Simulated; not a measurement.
# O6NdTa2, PBE +U: a self-consistent calculation at fixed positions

Program: an electronic-structure code (development build), plane waves with its own PAW datasets. The cell is a known structure type with other elements put in, at an estimated volume. It was generated, and needn't be a real material.

## Input

Lengths are in Å, energies in eV and positions fractional. Keys for the starting density, mixing and convergence are left out.

```yaml
crystal:
  lattice:
    - [3.877665, 0.0, 0.0]
    - [0.0, 3.877665, 0.0]
    - [0.0, 0.0, 7.797136]
  atoms:
    - { symbol: O, position: [0.0, 0.5, 0.221] }
    - { symbol: O, position: [0.0, 0.5, 0.779] }
    - { symbol: O, position: [0.5, 0.5, 0.5] }
    - { symbol: O, position: [0.5, 0.5, 0.0] }
    - { symbol: Nd, position: [0.0, 0.0, 0.0], spin: 3.0 }
    - { symbol: O, position: [0.5, 0.0, 0.224] }
    - { symbol: O, position: [0.5, 0.0, 0.776] }
    - { symbol: Ta, position: [0.5, 0.5, 0.2595] }
    - { symbol: Ta, position: [0.5, 0.5, 0.7405] }
kpoints:
  mp_grid: { grid: [5, 5, 3], shift: [0.0, 0.0, 0.5] }
magnetization:
  spin_polarized: true
scf:
  occupations: { method: fermi_dirac }
hamiltonian:
  pseudopotentials: { kind: paw }
  xc: pbe
  hubbard:
    projectors: all-electron-ortho-atomic
    sites: [{ species: Nd, l: f, u_eff: 6.8 }]
    double_counting: amf
basis:
  ecutwfc: 420
```

## Result

- Free energy: -30618.6225 eV per cell, -3402.0692 eV per atom (its zero depends on the PAW datasets)
- Energy extrapolated to zero smearing: -30618.6052 eV per cell
- Valence electrons: 76
- k-points at the start of the run: 38 (the crystal's symmetry wasn't imposed)
- Spin: collinear
- Total spin moment of the cell: about -0.1 μB

Electrons near each atom are the smooth valence density's integral over a sphere (radii in Å: O 0.95, Nd 1.40, Ta 1.40). The spheres may overlap, only waves up to 11 Å⁻¹ are summed, and the values aren't ionic charges. The spin moments are the program's own, from other spheres that don't overlap.

| Atom | Electrons | Spin moment, μB |
|---|---|---|
| O 1 | 5.85 | 0.00 |
| O 2 | 5.85 | 0.00 |
| O 3 | 5.87 | 0.00 |
| O 4 | 5.83 | 0.00 |
| Nd 5 | 11.77 | -0.13 |
| O 6 | 5.85 | 0.00 |
| O 7 | 5.85 | 0.00 |
| Ta 8 | 12.17 | 0.00 |
| Ta 9 | 12.17 | 0.00 |

Eigenvalues of the Hubbard occupation matrices (spin up; spin down):

- Nd 5 4f: 0.00 0.00 0.01 0.01 0.01 0.84 0.99; 0.00 0.00 0.01 0.01 0.01 0.97 0.99

Long-wave Fourier components of the smooth valence density, as its integral over the cell times exp(-iG·r), in electrons:

| h k l | d, Å | Re | Im |
|---|---|---|---|
| 0 0 1 | 7.797 | 14.9 | 0.00 |
| 0 0 2 | 3.899 | -16.4 | 0.00 |
| 0 1 0 | 3.878 | -17.8 | 0.00 |
| 1 0 0 | 3.878 | -17.8 | 0.00 |
| 0 1 1 | 3.472 | 8.58 | 0.00 |
| 0 1 -1 | 3.472 | 8.58 | 0.00 |
| 1 0 1 | 3.472 | 8.95 | 0.00 |
| 1 0 -1 | 3.472 | 8.95 | 0.00 |
| 0 1 2 | 2.749 | 8.95 | 0.00 |
| 0 1 -2 | 2.749 | 8.95 | 0.00 |
| 1 0 2 | 2.749 | 9.16 | 0.00 |
| 1 0 -2 | 2.749 | 9.16 | 0.00 |
| 1 1 0 | 2.742 | 9.08 | 0.00 |
| 1 -1 0 | 2.742 | 9.08 | 0.00 |

This state isn't known to be the ground state. An open f shell has many self-consistent states, and a run often ends in a higher one.
